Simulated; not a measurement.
# NC3O3, LDA: a self-consistent calculation at fixed positions

Program: an electronic-structure code (development build), plane waves with its own PAW datasets. The system is an isolated atom, molecule or cluster in a periodic box.

## Input

Lengths are in Å, energies in eV and positions fractional. Keys for the starting density, mixing and convergence are left out.

```yaml
crystal:
  lattice:
    - [14.405473, 0.0, 0.0]
    - [0.0, 14.405473, 0.0]
    - [0.0, 0.0, 14.405473]
  atoms:
    - { symbol: "N", position: [0.5, 0.5, 0.5] }
    - { symbol: C, position: [0.600203782, 0.5, 0.5] }
    - { symbol: O, position: [0.680034553, 0.5, 0.5] }
    - { symbol: C, position: [0.449898109, 0.586779021, 0.5] }
    - { symbol: O, position: [0.409982724, 0.655914496, 0.5] }
    - { symbol: C, position: [0.449898109, 0.413220979, 0.5] }
    - { symbol: O, position: [0.409982724, 0.344085504, 0.5] }
kpoints:
  mp_grid: { grid: [1, 1, 1], shift: [0.0, 0.0, 0.0] }
magnetization:
  spin_polarized: false
scf:
  occupations: { method: fermi_dirac }
  lower_state_search: "off"
hamiltonian:
  pseudopotentials: { kind: paw }
  xc: lda
basis:
  ecutwfc: 420
```

## Result

- Free energy: -2754.4299 eV per cell, -393.4900 eV per atom (its zero depends on the PAW datasets)
- Energy extrapolated to zero smearing: -2754.2755 eV per cell
- Valence electrons: 35
- k-points at the start of the run: 1
- Spin: not polarised

Electrons near each atom are the smooth valence density's integral over a sphere (radii in Å: N 1.02, C 1.06, O 0.95). The spheres may overlap, only waves up to 11 Å⁻¹ are summed, and the values aren't ionic charges.

| Atom | Electrons |
|---|---|
| N 1 | 5.40 |
| C 2 | 5.14 |
| O 3 | 5.97 |
| C 4 | 5.14 |
| O 5 | 5.97 |
| C 6 | 5.14 |
| O 7 | 5.97 |

Long-wave Fourier components of the smooth valence density, as its integral over the cell times exp(-iG·r), in electrons:

| h k l | d, Å | Re | Im |
|---|---|---|---|
| 0 0 1 | 14.405 | -34.3 | 0.00 |
| 0 1 0 | 14.405 | -27.8 | 0.00 |
| 1 0 0 | 14.405 | -27.8 | -1.13 |
| 0 1 1 | 10.186 | 27.3 | 0.00 |
| 0 1 -1 | 10.186 | 27.3 | 0.00 |
| 1 0 1 | 10.186 | 27.3 | 1.11 |
| 1 0 -1 | 10.186 | 27.3 | 1.11 |
| 1 1 0 | 10.186 | 21.7 | -2.06 |
| 1 -1 0 | 10.186 | 21.7 | -2.06 |
| 1 1 1 | 8.317 | -21.3 | 2.02 |
| 1 1 -1 | 8.317 | -21.3 | 2.02 |
| 1 -1 1 | 8.317 | -21.3 | 2.02 |
| 1 -1 -1 | 8.317 | -21.3 | 2.02 |
| 0 0 2 | 7.203 | 32.4 | 0.00 |

This state isn't known to be the ground state.
